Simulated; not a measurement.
# Ni2Bi2As2O10F, PBE: a self-consistent calculation at fixed positions

Program: an electronic-structure code (development build), plane waves with its own PAW datasets. The cell is a crystal's, with a point defect. It was generated, and needn't be a real material.

## Input

Lengths are in Å, energies in eV and positions fractional. Keys for the starting density, mixing and convergence are left out.

```yaml
crystal:
  lattice:
    - [7.105518, 0.012397, -0.014786]
    - [-2.597454, 6.565272, 0.001791]
    - [-0.536493, -1.953787, 4.964863]
  atoms:
    - { symbol: Ni, position: [0.375625, 0.743962, 0.821567], spin: 2.0 }
    - { symbol: Ni, position: [0.647733, 0.247588, 0.160777], spin: -2.0 }
    - { symbol: Bi, position: [0.230895, 0.9519, 0.396297] }
    - { symbol: Bi, position: [0.768681, 0.041974, 0.577293] }
    - { symbol: As, position: [0.188881, 0.400636, 0.193137] }
    - { symbol: As, position: [0.83041, 0.62786, 0.844884] }
    - { symbol: O, position: [0.47862, 0.05542, 0.756078] }
    - { symbol: O, position: [0.487905, 0.954168, 0.264555] }
    - { symbol: O, position: [0.200277, 0.614933, 0.391817] }
    - { symbol: O, position: [0.780706, 0.363644, 0.578155] }
    - { symbol: O, position: [0.243672, 0.416398, 0.837754] }
    - { symbol: O, position: [0.748257, 0.564935, 0.144859] }
    - { symbol: O, position: [0.906211, 0.204879, 0.095592] }
    - { symbol: O, position: [0.049215, 0.795537, 0.908494] }
    - { symbol: O, position: [0.393722, 0.286251, 0.317442] }
    - { symbol: O, position: [0.666663, 0.702807, 0.714942] }
    - { symbol: F, position: [0.536458, 0.652265, 0.31373] }
kpoints:
  mp_grid: { grid: [3, 3, 4], shift: [0.5, 0.0, 0.0] }
magnetization:
  spin_polarized: true
scf:
  occupations: { method: fermi_dirac, width: 0.102 }
hamiltonian:
  pseudopotentials: { kind: paw }
  xc: pbe
basis:
  ecutwfc: 420
```

## Result

- Free energy: -52651.5373 eV per cell, -3097.1493 eV per atom (its zero depends on the PAW datasets)
- Energy extrapolated to zero smearing: -52651.4713 eV per cell
- Valence electrons: 163
- k-points at the start of the run: 19
- Spin: collinear
- Total spin moment of the cell: about 0.9 μB

Electrons near each atom are the smooth valence density's integral over a sphere (radii in Å: Ni 1.38, Bi 1.40, As 1.40, O 0.95, F 0.96). The spheres may overlap, only waves up to 11 Å⁻¹ are summed, and the values aren't ionic charges. The spin moments are the program's own, from other spheres that don't overlap.

| Atom | Electrons | Spin moment, μB |
|---|---|---|
| Ni 1 | 16.94 | 1.57 |
| Ni 2 | 17.37 | -1.37 |
| Bi 3 | 12.80 | 0.00 |
| Bi 4 | 12.58 | 0.00 |
| As 5 | 15.59 | 0.00 |
| As 6 | 17.01 | 0.00 |
| O 7 | 5.60 | 0.02 |
| O 8 | 5.69 | 0.03 |
| O 9 | 5.98 | 0.03 |
| O 10 | 5.67 | -0.02 |
| O 11 | 5.47 | 0.09 |
| O 12 | 5.51 | 0.23 |
| O 13 | 5.61 | -0.03 |
| O 14 | 6.02 | 0.02 |
| O 15 | 5.49 | -0.06 |
| O 16 | 5.81 | 0.06 |
| F 17 | 6.62 | 0.26 |

Long-wave Fourier components of the smooth valence density, as its integral over the cell times exp(-iG·r), in electrons:

| h k l | d, Å | Re | Im |
|---|---|---|---|
| 1 0 0 | 6.418 | -19.5 | 4.23 |
| 0 1 0 | 6.112 | -7.45 | 6.00 |
| 1 -1 0 | 5.804 | -23.5 | 3.06 |
| 0 0 1 | 4.963 | 7.68 | -8.13 |
| 0 1 -1 | 4.811 | 16.4 | -3.31 |
| 1 0 -1 | 4.481 | 14.0 | -1.65 |
| 1 -1 1 | 4.042 | -5.53 | -3.06 |
| 1 1 0 | 3.717 | 3.93 | -2.07 |
| 1 1 -1 | 3.683 | -13.2 | 7.31 |
| 1 -1 -1 | 3.549 | 3.02 | -5.12 |
| 1 0 1 | 3.536 | -4.82 | 8.02 |
| 2 -1 0 | 3.510 | 32.5 | -3.85 |
| 1 -2 0 | 3.359 | -18.6 | -13.0 |
| 0 1 1 | 3.305 | -49.0 | 3.59 |

This state isn't known to be the ground state.
